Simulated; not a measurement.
# Ba2Pd2, RPBE: a self-consistent calculation at fixed positions

Program: an electronic-structure code (development build), plane waves with its own PAW datasets. The cell matches entry 9016560 of the Crystallography Open Database, at 0.984 times its volume per atom.

## Input

Lengths are in Å, energies in eV and positions fractional. Keys for the starting density, mixing and convergence are left out.

```yaml
crystal:
  lattice:
    - [5.94218399, 6.87204877, 0.0]
    - [5.94218399, -6.87204877, 0.0]
    - [1.57253559, 0.0, -6.48521507]
  atoms:
    - { symbol: Ba, position: [0.375, 0.625, 0.75] }
    - { symbol: Ba, position: [0.625, 0.375, 0.25] }
    - { symbol: Pd, position: [0.0, 0.0, 0.0], spin: 1.0 }
    - { symbol: Pd, position: [0.0, 0.0, 0.5], spin: 1.0 }
kpoints:
  mp_grid: { grid: [2, 2, 3], shift: [0.5, 0.5, 0.5] }
magnetization:
  spin_polarized: true
scf:
  occupations: { method: gaussian, width: 0.0149 }
hamiltonian:
  pseudopotentials: { kind: paw }
  xc: rpbe
basis:
  ecutwfc: 420
```

## Result

- Free energy: -25873.1716 eV per cell, -6468.2929 eV per atom (its zero depends on the PAW datasets)
- Energy extrapolated to zero smearing: -25873.1704 eV per cell
- Valence electrons: 56
- k-points at the start of the run: 6 (the crystal's symmetry wasn't imposed)
- Spin: collinear
- Total spin moment of the cell: about 0.0 μB

Electrons near each atom are the smooth valence density's integral over a sphere (radii in Å: Ba 1.40, Pd 1.40). The spheres may overlap, only waves up to 11 Å⁻¹ are summed, and the values aren't ionic charges. The spin moments are the program's own, from other spheres that don't overlap.

| Atom | Electrons | Spin moment, μB |
|---|---|---|
| Ba 1 | 7.24 | -0.04 |
| Ba 2 | 7.24 | -0.04 |
| Pd 3 | 16.93 | 0.11 |
| Pd 4 | 16.93 | 0.11 |

Long-wave Fourier components of the smooth valence density, as the integral over the cell of the density times exp(-iG·r), in electrons:

| h k l | d, Å | Re | Im |
|---|---|---|---|
| 0 1 0 | 8.842 | 22.6 | 0.00 |
| 1 0 0 | 8.842 | 22.6 | 0.00 |
| 1 -1 0 | 6.872 | 33.7 | 0.00 |
| 1 1 0 | 5.775 | 46.0 | 0.00 |
| 1 0 1 | 5.747 | 9.41 | 0.00 |
| 0 1 1 | 5.747 | -9.41 | 0.00 |
| 0 1 -1 | 4.830 | 8.44 | 0.00 |
| 1 0 -1 | 4.830 | -8.44 | 0.00 |
| 1 -1 1 | 4.717 | -11.5 | 0.00 |
| 1 -1 -1 | 4.717 | 11.5 | 0.00 |
| 0 2 0 | 4.421 | 29.4 | 0.00 |
| 2 0 0 | 4.421 | 29.4 | 0.00 |
| 2 -1 0 | 4.259 | 36.0 | 0.00 |
| 1 -2 0 | 4.259 | 36.0 | 0.00 |

This state isn't known to be the ground state.
